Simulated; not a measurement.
# Ru4S4, PBE: a self-consistent calculation at fixed positions

Program: an electronic-structure code (development build), plane waves with its own PAW datasets. The cell is a known structure type with other elements put in, at an estimated volume. It was generated, and needn't be a real material.

## Input

Lengths are in Å, energies in eV and positions fractional. Keys for the starting density, mixing and convergence are left out.

```yaml
crystal:
  lattice:
    - [-3.465447, 3.465447, 3.012173]
    - [3.465447, -3.465447, 3.012173]
    - [3.465447, 3.465447, -3.012173]
  atoms:
    - { symbol: Ru, position: [0.25, 0.25, 0.0] }
    - { symbol: Ru, position: [0.75, 0.75, 0.0] }
    - { symbol: Ru, position: [0.75, 0.25, 0.5] }
    - { symbol: Ru, position: [0.25, 0.75, 0.5] }
    - { symbol: S, position: [0.6784, 0.1784, 0.8568] }
    - { symbol: S, position: [0.1784, 0.3216, 0.5] }
    - { symbol: S, position: [0.3216, 0.8216, 0.1432] }
    - { symbol: S, position: [0.8216, 0.6784, 0.5] }
kpoints:
  mp_grid: { grid: [4, 4, 4], shift: [0.0, 0.0, 0.0] }
magnetization:
  spin_polarized: false
scf:
  occupations: { method: fermi_dirac }
  lower_state_search: "off"
hamiltonian:
  pseudopotentials: { kind: paw }
  xc: pbe
basis:
  ecutwfc: 420
```

## Result

- Free energy: -27119.0471 eV per cell, -3389.8809 eV per atom (its zero depends on the PAW datasets)
- Energy extrapolated to zero smearing: -27118.8570 eV per cell
- Valence electrons: 88
- k-points at the start of the run: 13
- Spin: not polarised

Electrons near each atom are the smooth valence density's integral over a sphere (radii in Å: Ru 1.40, S 1.32). The spheres may overlap, only waves up to 11 Å⁻¹ are summed, and the values aren't ionic charges.

| Atom | Electrons |
|---|---|
| Ru 1 | 14.60 |
| Ru 2 | 14.60 |
| Ru 3 | 15.31 |
| Ru 4 | 15.31 |
| S 5 | 5.35 |
| S 6 | 5.35 |
| S 7 | 5.35 |
| S 8 | 5.35 |

Long-wave Fourier components of the smooth valence density, as its integral over the cell times exp(-iG·r), in electrons:

| h k l | d, Å | Re | Im |
|---|---|---|---|
| 0 0 1 | 4.901 | -3.20 | 0.00 |
| 1 -1 0 | 4.901 | -3.20 | 0.00 |
| 1 -1 1 | 3.465 | 35.3 | 0.00 |
| 1 -1 -1 | 3.465 | 35.3 | 0.00 |
| 1 1 -1 | 3.012 | -28.4 | 0.00 |
| 1 0 1 | 2.756 | -6.14 | 0.00 |
| 0 1 1 | 2.756 | 6.14 | 0.00 |
| 0 1 -2 | 2.756 | -6.14 | 0.00 |
| 1 0 -2 | 2.756 | 6.14 | 0.00 |
| 1 -2 0 | 2.756 | -6.14 | 0.00 |
| 1 -2 1 | 2.756 | 6.14 | 0.00 |
| 2 -1 0 | 2.756 | 6.14 | 0.00 |
| 2 -1 -1 | 2.756 | -6.14 | 0.00 |
| 0 2 -1 | 2.566 | -1.31 | 0.00 |

This state isn't known to be the ground state.
